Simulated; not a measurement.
# Se8Sr4Ge2, a composed functional: a self-consistent calculation at fixed positions

Program: an electronic-structure code (development build), plane waves with its own PAW datasets. The cell is a slab in vacuum. It was generated, and needn't be a real material.

## Input

Lengths are in Å, energies in eV and positions fractional. Keys for the starting density, mixing and convergence are left out.

```yaml
crystal:
  lattice:
    - [6.622355, 0.0, 0.0]
    - [-0.067268, 10.735147, 0.0]
    - [0.0, 0.0, 21.87993805]
  atoms:
    - { symbol: Se, position: [0.374805, 0.388998, 0.56563552] }
    - { symbol: Se, position: [0.082627, 0.544371, 0.38848373] }
    - { symbol: Se, position: [0.334602, 0.030904, 0.5546889] }
    - { symbol: Se, position: [0.113659, 0.962735, 0.3915027] }
    - { symbol: Sr, position: [0.48468, 0.729235, 0.61151627] }
    - { symbol: Sr, position: [0.289019, 0.229662, 0.43105254] }
    - { symbol: Se, position: [0.581757, 0.714613, 0.45915666] }
    - { symbol: Se, position: [0.758091, 0.260093, 0.43088275] }
    - { symbol: Ge, position: [0.209356, 0.744396, 0.44732875] }
    - { symbol: Ge, position: [0.498139, 0.227855, 0.59389285] }
    - { symbol: Se, position: [0.07723, 0.749641, 0.5483951] }
    - { symbol: Se, position: [0.839498, 0.242898, 0.57768297] }
    - { symbol: Sr, position: [0.842518, 0.00049, 0.50485973] }
    - { symbol: Sr, position: [0.812838, 0.485836, 0.50768048] }
kpoints:
  mp_grid: { grid: [3, 2, 1], shift: [0.5, 0.0, 0.0] }
magnetization:
  spin_polarized: false
scf:
  occupations: { method: fermi_dirac }
  lower_state_search: "off"
hamiltonian:
  pseudopotentials: { kind: paw }
  xc:
    exchange: { pbe: { weight: 1.0, kappa: 0.911, mu: 0.1899 } }
    correlation: pbesol
efield:
  axis: 3
  dipole_correction: true
  amplitude: 0.241
basis:
  ecutwfc: 420
```

## Result

- Free energy: -66415.5702 eV per cell, -4743.9693 eV per atom (its zero depends on the PAW datasets)
- Energy extrapolated to zero smearing: -66415.5229 eV per cell
- Valence electrons: 196
- k-points at the start of the run: 4
- Spin: not polarised

Electrons near each atom are the smooth valence density's integral over a sphere (radii in Å: Se 1.40, Sr 1.40, Ge 1.40). The spheres may overlap, only waves up to 11 Å⁻¹ are summed, and the values aren't ionic charges.

| Atom | Electrons |
|---|---|
| Se 1 | 15.34 |
| Se 2 | 14.80 |
| Se 3 | 14.89 |
| Se 4 | 14.84 |
| Sr 5 | 7.93 |
| Sr 6 | 7.92 |
| Se 7 | 14.92 |
| Se 8 | 14.94 |
| Ge 9 | 12.73 |
| Ge 10 | 13.41 |
| Se 11 | 15.05 |
| Se 12 | 15.05 |
| Sr 13 | 7.98 |
| Sr 14 | 8.02 |

Long-wave Fourier components of the smooth valence density, as its integral over the cell times exp(-iG·r), in electrons:

| h k l | d, Å | Re | Im |
|---|---|---|---|
| 0 0 1 | 21.880 | -174 | -1.26 |
| 0 0 2 | 10.940 | 115 | -0.40 |
| 0 1 0 | 10.735 | 1.21 | -6.41 |
| 0 1 1 | 9.638 | 11.2 | 6.69 |
| 0 1 -1 | 9.638 | -14.1 | 2.78 |
| 0 1 2 | 7.662 | -19.8 | -3.28 |
| 0 1 -2 | 7.662 | 23.5 | 3.89 |
| 0 0 3 | 7.293 | -42.8 | 5.66 |
| 1 0 0 | 6.622 | 3.24 | -19.1 |
| 1 0 1 | 6.338 | -6.71 | -8.39 |
| 1 0 -1 | 6.338 | 3.26 | 37.9 |
| 0 1 3 | 6.033 | 22.7 | -3.60 |
| 0 1 -3 | 6.033 | -26.7 | -13.1 |
| 1 0 2 | 5.665 | 3.74 | 30.4 |

This state isn't known to be the ground state.
